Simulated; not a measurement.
# W2Li2O8Ni, PBE: a self-consistent calculation at fixed positions

Program: an electronic-structure code (development build), plane waves with its own PAW datasets. The cell matches entry 4002304 of the Crystallography Open Database, at 0.971 times its volume per atom.

## Input

Lengths are in Å, energies in eV and positions fractional. Keys for the starting density, mixing and convergence are left out.

```yaml
crystal:
  lattice:
    - [4.858243, 0.0, 0.0]
    - [-2.383391, 5.008129, 0.0]
    - [0.149341, 2.164359, 5.35984]
  atoms:
    - { symbol: W, position: [0.2643, 0.5337, 0.6649] }
    - { symbol: W, position: [0.7357, 0.4663, 0.3351] }
    - { symbol: Li, position: [0.027, 0.072, 0.254] }
    - { symbol: Li, position: [0.973, 0.928, 0.746] }
    - { symbol: O, position: [0.9678, 0.2421, 0.9231] }
    - { symbol: O, position: [0.0322, 0.7579, 0.0769] }
    - { symbol: O, position: [0.5136, 0.7499, 0.81] }
    - { symbol: O, position: [0.4864, 0.2501, 0.19] }
    - { symbol: O, position: [0.5482, 0.7218, 0.3299] }
    - { symbol: O, position: [0.4518, 0.2782, 0.6701] }
    - { symbol: O, position: [0.0437, 0.7276, 0.543] }
    - { symbol: O, position: [0.9563, 0.2724, 0.457] }
    - { symbol: Ni, position: [0.5, 0.0, 0.0] }
kpoints:
  mp_grid: { grid: [4, 4, 4], shift: [0.0, 0.5, 0.5] }
magnetization:
  spin_polarized: false
scf:
  occupations: { method: fermi_dirac, width: 0.1344 }
  lower_state_search: "off"
hamiltonian:
  pseudopotentials: { kind: paw }
  xc: pbe
basis:
  ecutwfc: 420
```

## Result

- Free energy: -31563.4367 eV per cell, -2427.9567 eV per atom (its zero depends on the PAW datasets)
- Energy extrapolated to zero smearing: -31563.2857 eV per cell
- Valence electrons: 100
- k-points at the start of the run: 32
- Spin: not polarised

Electrons near each atom are the smooth valence density's integral over a sphere (radii in Å: W 1.40, Li 1.40, O 0.95, Ni 1.38). The spheres may overlap, only waves up to 11 Å⁻¹ are summed, and the values aren't ionic charges.

| Atom | Electrons |
|---|---|
| W 1 | 13.90 |
| W 2 | 13.90 |
| Li 3 | 3.63 |
| Li 4 | 3.63 |
| O 5 | 5.81 |
| O 6 | 5.81 |
| O 7 | 5.82 |
| O 8 | 5.82 |
| O 9 | 5.79 |
| O 10 | 5.79 |
| O 11 | 5.81 |
| O 12 | 5.81 |
| Ni 13 | 17.65 |

Long-wave Fourier components of the smooth valence density, as the integral over the cell of the density times exp(-iG·r), in electrons:

| h k l | d, Å | Re | Im |
|---|---|---|---|
| 0 0 1 | 5.360 | 2.83 | 0.00 |
| 0 1 0 | 4.644 | -2.85 | 0.00 |
| 0 1 1 | 4.424 | 23.8 | 0.00 |
| 1 -1 0 | 4.305 | -13.5 | 0.00 |
| 1 0 0 | 4.303 | -12.7 | 0.00 |
| 1 0 1 | 3.729 | 2.18 | 0.00 |
| 1 -1 -1 | 3.637 | 4.09 | 0.00 |
| 1 -1 1 | 3.132 | -27.2 | 0.00 |
| 1 0 -1 | 3.075 | -26.1 | 0.00 |
| 0 1 -1 | 2.998 | 25.8 | 0.00 |
| 0 1 2 | 2.824 | 17.2 | 0.00 |
| 1 1 1 | 2.725 | -24.4 | 0.00 |
| 1 -2 -1 | 2.690 | -23.6 | 0.00 |
| 0 0 2 | 2.680 | 4.48 | 0.00 |

This state isn't known to be the ground state. Spin polarisation was switched off, and a magnetic state may lie much lower.
